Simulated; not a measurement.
# Cl2, r2SCAN: a self-consistent calculation at fixed positions

Program: an electronic-structure code (development build), plane waves with its own PAW datasets. The system is an isolated atom, molecule or cluster in a periodic box.

## Input

Lengths are in Å, energies in eV and positions fractional. Keys for the starting density, mixing and convergence are left out.

```yaml
crystal:
  lattice:
    - [9.582682, 0.0, 0.0]
    - [0.0, 14.312141, 0.0]
    - [0.0, 0.0, 11.832327]
  atoms:
    - { symbol: Cl, position: [0.742652, 0.311568, 0.670266] }
    - { symbol: Cl, position: [0.629885, 0.140184, 0.743277] }
kpoints:
  mp_grid: { grid: [1, 1, 1], shift: [0.0, 0.0, 0.0] }
magnetization:
  spin_polarized: false
scf:
  occupations: { method: fermi_dirac }
  lower_state_search: "off"
hamiltonian:
  pseudopotentials: { kind: paw }
  xc: r2scan
basis:
  ecutwfc: 500
```

## Result

- Free energy: -2164.8661 eV per cell, -1082.4330 eV per atom (its zero depends on the PAW datasets)
- Energy extrapolated to zero smearing: -2164.7953 eV per cell
- Valence electrons: 14
- k-points at the start of the run: 1
- Spin: not polarised

Electrons near each atom are the smooth valence density's integral over a sphere (radii in Å: Cl 1.28). The spheres may overlap, only waves up to 11 Å⁻¹ are summed, and the values aren't ionic charges.

| Atom | Electrons |
|---|---|
| Cl 1 | 5.82 |
| Cl 2 | 5.82 |

Long-wave Fourier components of the smooth valence density, as its integral over the cell times exp(-iG·r), in electrons:

| h k l | d, Å | Re | Im |
|---|---|---|---|
| 0 1 0 | 14.312 | 1.76 | -11.5 |
| 0 0 1 | 11.832 | -3.48 | 12.5 |
| 1 0 0 | 9.583 | -4.75 | 11.2 |
| 0 1 1 | 9.119 | 11.2 | 5.04 |
| 0 1 -1 | 9.119 | -9.29 | 1.12 |
| 1 1 0 | 7.963 | 6.79 | 4.18 |
| 1 -1 0 | 7.963 | -11.9 | -3.03 |
| 1 0 1 | 7.447 | -9.57 | -7.62 |
| 1 0 -1 | 7.447 | 10.3 | 1.33 |
| 0 2 0 | 7.156 | -5.65 | -1.77 |
| 1 1 1 | 6.606 | -6.95 | 6.43 |
| 1 1 -1 | 6.606 | 1.47 | -5.10 |
| 1 -1 1 | 6.606 | 5.44 | -9.49 |
| 1 -1 -1 | 6.606 | 0.27 | 11.9 |

This state isn't known to be the ground state.
